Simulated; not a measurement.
# Hg2F4Cl, PBE: a self-consistent calculation at fixed positions

Program: an electronic-structure code (development build), plane waves with its own PAW datasets. The cell is a crystal's, with a point defect. It was generated, and needn't be a real material.

## Input

Lengths are in Å, energies in eV and positions fractional. Keys for the starting density, mixing and convergence are left out.

```yaml
crystal:
  lattice:
    - [-2.969047, 6.016549, 3.066278]
    - [3.018748, 0.078065, 2.959848]
    - [3.061326, 3.036671, 0.035487]
  atoms:
    - { symbol: Hg, position: [0.993575, 0.017456, 0.013465] }
    - { symbol: Hg, position: [0.497077, 0.45329, 0.015785] }
    - { symbol: F, position: [0.103895, 0.309838, 0.271455] }
    - { symbol: F, position: [0.655787, 0.927861, 0.203456] }
    - { symbol: F, position: [0.392805, 0.158341, 0.709143] }
    - { symbol: F, position: [0.852846, 0.609821, 0.771933] }
    - { symbol: Cl, position: [0.273437, 0.730853, 0.468386] }
kpoints:
  mp_grid: { grid: [3, 5, 5], shift: [0.5, 0.5, 0.5] }
magnetization:
  spin_polarized: false
scf:
  occupations: { method: fermi_dirac }
  lower_state_search: "off"
hamiltonian:
  pseudopotentials: { kind: paw }
  xc: pbe
basis:
  ecutwfc: 420
```

## Result

- Free energy: -31934.4667 eV per cell, -4562.0667 eV per atom (its zero depends on the PAW datasets)
- Energy extrapolated to zero smearing: -31934.3909 eV per cell
- Valence electrons: 75
- k-points at the start of the run: 38
- Spin: not polarised

Electrons near each atom are the smooth valence density's integral over a sphere (radii in Å: Hg 1.40, F 0.96, Cl 1.28). The spheres may overlap, only waves up to 11 Å⁻¹ are summed, and the values aren't ionic charges.

| Atom | Electrons |
|---|---|
| Hg 1 | 18.18 |
| Hg 2 | 18.20 |
| F 3 | 6.59 |
| F 4 | 6.61 |
| F 5 | 6.59 |
| F 6 | 6.59 |
| Cl 7 | 6.02 |

Long-wave Fourier components of the smooth valence density, as its integral over the cell times exp(-iG·r), in electrons:

| h k l | d, Å | Re | Im |
|---|---|---|---|
| 1 0 0 | 6.958 | -0.50 | -2.91 |
| 0 1 1 | 3.667 | -0.21 | -10.7 |
| 1 0 1 | 3.613 | -0.11 | 5.85 |
| 0 1 0 | 3.547 | 1.80 | -5.45 |
| 1 1 1 | 3.517 | 22.5 | -0.49 |
| 2 0 0 | 3.479 | 22.7 | 3.08 |
| 0 0 1 | 3.461 | 23.7 | -3.29 |
| 1 -1 0 | 3.396 | 24.2 | -0.81 |
| 1 -1 -1 | 3.027 | 5.98 | 0.66 |
| 2 0 1 | 3.001 | 6.58 | -2.29 |
| 1 1 0 | 2.968 | 7.63 | 3.23 |
| 2 1 1 | 2.787 | -1.96 | 3.71 |
| 1 0 -1 | 2.755 | 1.06 | 7.99 |
| 2 -1 0 | 2.719 | 2.33 | 8.20 |

This state isn't known to be the ground state.
